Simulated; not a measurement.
# Al, PBE: a self-consistent calculation at fixed positions

Program: an electronic-structure code (development build), plane waves with its own PAW datasets. The system is an isolated atom, molecule or cluster in a periodic box.

## Input

Lengths are in Å, energies in eV and positions fractional. Keys for the starting density, mixing and convergence are left out.

```yaml
crystal:
  lattice:
    - [9.414852, 0.0, 0.0]
    - [0.0, 9.084742, 0.0]
    - [0.0, 0.0, 9.158672]
  atoms:
    - { symbol: Al, position: [0.483218, 0.466385, 0.536504] }
kpoints:
  mp_grid: { grid: [1, 1, 1], shift: [0.0, 0.0, 0.0] }
magnetization:
  spin_polarized: false
scf:
  occupations: { method: fermi_dirac }
  lower_state_search: "off"
hamiltonian:
  pseudopotentials: { kind: paw }
  xc: pbe
basis:
  ecutwfc: 420
```

## Result

- Free energy: -534.0161 eV per cell, -534.0161 eV per atom (its zero depends on the PAW datasets)
- Energy extrapolated to zero smearing: -533.8810 eV per cell
- Valence electrons: 3
- k-points at the start of the run: 1
- Spin: not polarised

Electrons near each atom are the smooth valence density's integral over a sphere (radii in Å: Al 1.40). The spheres may overlap, only waves up to 11 Å⁻¹ are summed, and the values aren't ionic charges.

| Atom | Electrons |
|---|---|
| Al 1 | 1.54 |

Long-wave Fourier components of the smooth valence density, as its integral over the cell times exp(-iG·r), in electrons:

| h k l | d, Å | Re | Im |
|---|---|---|---|
| 1 0 0 | 9.415 | -2.45 | -0.26 |
| 0 0 1 | 9.159 | -2.37 | 0.55 |
| 0 1 0 | 9.085 | -2.38 | -0.51 |
| 1 0 1 | 6.565 | 1.99 | -0.25 |
| 1 0 -1 | 6.565 | 1.90 | 0.66 |
| 1 1 0 | 6.537 | 1.91 | 0.62 |
| 1 -1 0 | 6.537 | 1.99 | -0.21 |
| 0 1 1 | 6.450 | 1.99 | -0.04 |
| 0 1 -1 | 6.450 | 1.80 | 0.85 |
| 1 1 1 | 5.321 | -1.64 | -0.14 |
| 1 1 -1 | 5.321 | -1.41 | -0.85 |
| 1 -1 1 | 5.321 | -1.56 | 0.54 |
| 1 -1 -1 | 5.321 | -1.64 | -0.20 |
| 2 0 0 | 4.707 | 1.36 | 0.29 |

This state isn't known to be the ground state.
